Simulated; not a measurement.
# SnK3N, HSE06 with spin-orbit coupling: a self-consistent calculation at fixed positions

Program: an electronic-structure code (development build), plane waves with its own PAW datasets. The cell is a known structure type with other elements put in, at an estimated volume. It was generated, and needn't be a real material.

## Input

Lengths are in Å, energies in eV and positions fractional. Keys for the starting density, mixing and convergence are left out.

```yaml
crystal:
  lattice:
    - [5.057442, 0.0, 0.0]
    - [0.0, 5.057442, 0.0]
    - [0.0, 0.0, 5.057442]
  atoms:
    - { symbol: Sn, position: [0.0, 0.0, 0.0] }
    - { symbol: K, position: [0.0, 0.5, 0.5] }
    - { symbol: K, position: [0.5, 0.0, 0.5] }
    - { symbol: K, position: [0.5, 0.5, 0.0] }
    - { symbol: "N", position: [0.5, 0.5, 0.5] }
kpoints:
  mp_grid: { grid: [2, 2, 2], shift: [0, 0, 0] }
magnetization:
  noncollinear: true
  spin_orbit: true
scf:
  occupations: { method: gaussian, width: 0.0149 }
hamiltonian:
  pseudopotentials: { kind: paw_fr }
  xc: hse06
basis:
  ecutwfc: 420
```

## Result

The hybrid ran on the mesh above. Its free energy and density were then corrected to a 4×4×4 mesh, by adding the change that a PBE run showed between the two meshes.

- Free energy: -11021.1072 eV per cell, -2204.2214 eV per atom (its zero depends on the PAW datasets)
- Valence electrons: 46
- k-points at the start of the run: 4
- Spin: spinor wavefunctions, with every site's spin moment under 0.01 μB

Electrons near each atom are the smooth valence density's integral over a sphere (radii in Å: Sn 1.40, K 1.40, N 1.02). The spheres may overlap, only waves up to 11 Å⁻¹ are summed, and the values aren't ionic charges.

| Atom | Electrons |
|---|---|
| Sn 1 | 12.16 |
| K 2 | 7.96 |
| K 3 | 7.96 |
| K 4 | 7.96 |
| N 5 | 4.53 |

Long-wave Fourier components of the smooth valence density, as its integral over the cell times exp(-iG·r), in electrons:

| h k l | d, Å | Re | Im |
|---|---|---|---|
| 0 0 1 | 5.057 | -0.37 | 0.00 |
| 0 1 0 | 5.057 | -0.37 | 0.00 |
| 1 0 0 | 5.057 | -0.37 | 0.00 |
| 0 1 1 | 3.576 | 7.49 | 0.00 |
| 0 1 -1 | 3.576 | 7.49 | 0.00 |
| 1 0 1 | 3.576 | 7.49 | 0.00 |
| 1 0 -1 | 3.576 | 7.49 | 0.00 |
| 1 1 0 | 3.576 | 7.49 | 0.00 |
| 1 -1 0 | 3.576 | 7.49 | 0.00 |
| 1 1 1 | 2.920 | 19.3 | 0.00 |
| 1 1 -1 | 2.920 | 19.3 | 0.00 |
| 1 -1 1 | 2.920 | 19.3 | 0.00 |
| 1 -1 -1 | 2.920 | 19.3 | 0.00 |
| 0 0 2 | 2.529 | 22.5 | 0.00 |

A later search on this cell and these settings reached a lower state, so the state above isn't the ground state.
